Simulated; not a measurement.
# Ce4O4Pb2Se4, r2SCAN: a self-consistent calculation at fixed positions

Program: an electronic-structure code (development build), plane waves with its own PAW datasets. The cell is a known structure type with other elements put in, at an estimated volume. It was generated, and needn't be a real material.

## Input

Lengths are in Å, energies in eV and positions fractional. Keys for the starting density, mixing and convergence are left out.

```yaml
crystal:
  lattice:
    - [4.123808, 0.0, 0.0]
    - [0.0, 4.123808, 0.0]
    - [0.0, 0.0, 18.97108]
  atoms:
    - { symbol: Ce, position: [0.5, 0.0, 0.18464] }
    - { symbol: Ce, position: [0.5, 0.0, 0.68464] }
    - { symbol: Ce, position: [0.0, 0.5, 0.31536] }
    - { symbol: Ce, position: [0.0, 0.5, 0.81536] }
    - { symbol: O, position: [0.0, 0.0, 0.24891] }
    - { symbol: O, position: [0.5, 0.5, 0.74891] }
    - { symbol: O, position: [0.5, 0.5, 0.25109] }
    - { symbol: O, position: [0.0, 0.0, 0.75109] }
    - { symbol: Pb, position: [0.0, 0.0, 0.0] }
    - { symbol: Pb, position: [0.5, 0.5, 0.5] }
    - { symbol: Se, position: [0.0, 0.5, 0.59314] }
    - { symbol: Se, position: [0.0, 0.5, 0.09314] }
    - { symbol: Se, position: [0.5, 0.0, 0.90686] }
    - { symbol: Se, position: [0.5, 0.0, 0.40686] }
kpoints:
  mp_grid: { grid: [5, 5, 1], shift: [0.0, 0.0, 0.5] }
magnetization:
  spin_polarized: false
scf:
  occupations: { method: fermi_dirac }
  lower_state_search: standard
hamiltonian:
  pseudopotentials: { kind: paw }
  xc: r2scan
basis:
  ecutwfc: 500
```

## Result

- Free energy: -74408.7942 eV per cell, -5314.9139 eV per atom (its zero depends on the PAW datasets)
- Energy extrapolated to zero smearing: -74408.2976 eV per cell
- Valence electrons: 164
- k-points at the start of the run: 6
- Spin: not polarised

Electrons near each atom are the smooth valence density's integral over a sphere (radii in Å: Ce 1.40, O 0.95, Pb 1.40, Se 1.40). The spheres may overlap, only waves up to 11 Å⁻¹ are summed, and the values aren't ionic charges.

| Atom | Electrons |
|---|---|
| Ce 1 | 9.24 |
| Ce 2 | 9.24 |
| Ce 3 | 9.24 |
| Ce 4 | 9.24 |
| O 5 | 5.70 |
| O 6 | 5.70 |
| O 7 | 5.70 |
| O 8 | 5.70 |
| Pb 9 | 12.11 |
| Pb 10 | 12.11 |
| Se 11 | 15.12 |
| Se 12 | 15.12 |
| Se 13 | 15.12 |
| Se 14 | 15.12 |

Long-wave Fourier components of the smooth valence density, as its integral over the cell times exp(-iG·r), in electrons:

| h k l | d, Å | Re | Im |
|---|---|---|---|
| 0 0 2 | 9.486 | -2.81 | 0.00 |
| 0 0 4 | 4.743 | 2.86 | 0.00 |
| 0 1 1 | 4.030 | 19.2 | 0.00 |
| 0 1 -1 | 4.030 | 19.2 | 0.00 |
| 1 0 1 | 4.030 | 19.2 | 0.00 |
| 1 0 -1 | 4.030 | 19.2 | 0.00 |
| 0 1 2 | 3.782 | 0.00 | 27.7 |
| 0 1 -2 | 3.782 | 0.00 | -27.7 |
| 1 0 2 | 3.782 | 0.00 | -27.7 |
| 1 0 -2 | 3.782 | 0.00 | 27.7 |
| 0 1 3 | 3.454 | 16.6 | 0.00 |
| 0 1 -3 | 3.454 | 16.6 | 0.00 |
| 1 0 3 | 3.454 | 16.6 | 0.00 |
| 1 0 -3 | 3.454 | 16.6 | 0.00 |

This state isn't known to be the ground state.
